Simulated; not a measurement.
# Na8Mg4Pb4, r2SCAN: a self-consistent calculation at fixed positions

Program: an electronic-structure code (development build), plane waves with its own PAW datasets. The cell is a slab in vacuum. It was generated, and needn't be a real material.

## Input

Lengths are in Å, energies in eV and positions fractional. Keys for the starting density, mixing and convergence are left out.

```yaml
crystal:
  lattice:
    - [5.051443, 0.0, 0.0]
    - [0.008071, -10.221308, 0.0]
    - [0.0, 0.0, 24.45467251]
  atoms:
    - { symbol: Na, position: [0.265621, 0.579044, 0.34758184] }
    - { symbol: Na, position: [0.786852, 0.566439, 0.53365231] }
    - { symbol: Na, position: [0.245059, 0.068625, 0.47263446] }
    - { symbol: Na, position: [0.751494, 0.079906, 0.65094477] }
    - { symbol: Na, position: [0.222889, 0.939297, 0.35317908] }
    - { symbol: Na, position: [0.792315, 0.928215, 0.53363562] }
    - { symbol: Na, position: [0.252989, 0.434863, 0.47430069] }
    - { symbol: Na, position: [0.790978, 0.429569, 0.64843039] }
    - { symbol: Mg, position: [0.756228, 0.253877, 0.41023504] }
    - { symbol: Mg, position: [0.240291, 0.265295, 0.59432457] }
    - { symbol: Mg, position: [0.774136, 0.729332, 0.41225772] }
    - { symbol: Mg, position: [0.311534, 0.752574, 0.60126414] }
    - { symbol: Pb, position: [0.223865, 0.256455, 0.35720692] }
    - { symbol: Pb, position: [0.740407, 0.26272, 0.52761013] }
    - { symbol: Pb, position: [0.24654, 0.755329, 0.47328142] }
    - { symbol: Pb, position: [0.758146, 0.757675, 0.65241816] }
kpoints:
  mp_grid: { grid: [4, 2, 1], shift: [0.0, 0.0, 0.0] }
magnetization:
  spin_polarized: false
scf:
  occupations: { method: fermi_dirac }
  lower_state_search: "off"
hamiltonian:
  pseudopotentials: { kind: paw }
  xc: r2scan
efield:
  axis: 3
  dipole_correction: true
  amplitude: -0.03
basis:
  ecutwfc: 500
```

## Result

- Free energy: -67296.9188 eV per cell, -4206.0574 eV per atom (its zero depends on the PAW datasets)
- Energy extrapolated to zero smearing: -67296.7989 eV per cell
- Valence electrons: 168
- k-points at the start of the run: 6
- Spin: not polarised

Electrons near each atom are the smooth valence density's integral over a sphere (radii in Å: Na 1.40, Mg 1.40, Pb 1.40). The spheres may overlap, only waves up to 11 Å⁻¹ are summed, and the values aren't ionic charges.

| Atom | Electrons |
|---|---|
| Na 1 | 8.18 |
| Na 2 | 8.27 |
| Na 3 | 8.25 |
| Na 4 | 8.18 |
| Na 5 | 8.19 |
| Na 6 | 8.24 |
| Na 7 | 8.26 |
| Na 8 | 8.21 |
| Mg 9 | 8.87 |
| Mg 10 | 8.78 |
| Mg 11 | 8.79 |
| Mg 12 | 8.86 |
| Pb 13 | 12.09 |
| Pb 14 | 12.15 |
| Pb 15 | 12.14 |
| Pb 16 | 12.10 |

Long-wave Fourier components of the smooth valence density, as its integral over the cell times exp(-iG·r), in electrons:

| h k l | d, Å | Re | Im |
|---|---|---|---|
| 0 0 1 | 24.455 | -133 | 2.33 |
| 0 0 2 | 12.227 | 54.7 | -1.97 |
| 0 1 0 | 10.221 | -2.77 | -0.32 |
| 0 1 1 | 9.431 | -5.39 | 1.60 |
| 0 1 -1 | 9.431 | 10.2 | 0.31 |
| 0 0 3 | 8.152 | 12.0 | -0.75 |
| 0 1 2 | 7.842 | 5.94 | -2.02 |
| 0 1 -2 | 7.842 | -9.10 | -1.66 |
| 0 1 3 | 6.373 | 1.67 | 0.12 |
| 0 1 -3 | 6.373 | -0.39 | 2.39 |
| 0 0 4 | 6.114 | -29.1 | 3.03 |
| 0 1 4 | 5.247 | -10.6 | 2.72 |
| 0 1 -4 | 5.247 | 10.8 | -1.10 |
| 0 2 0 | 5.111 | -38.6 | 3.06 |

This state isn't known to be the ground state.
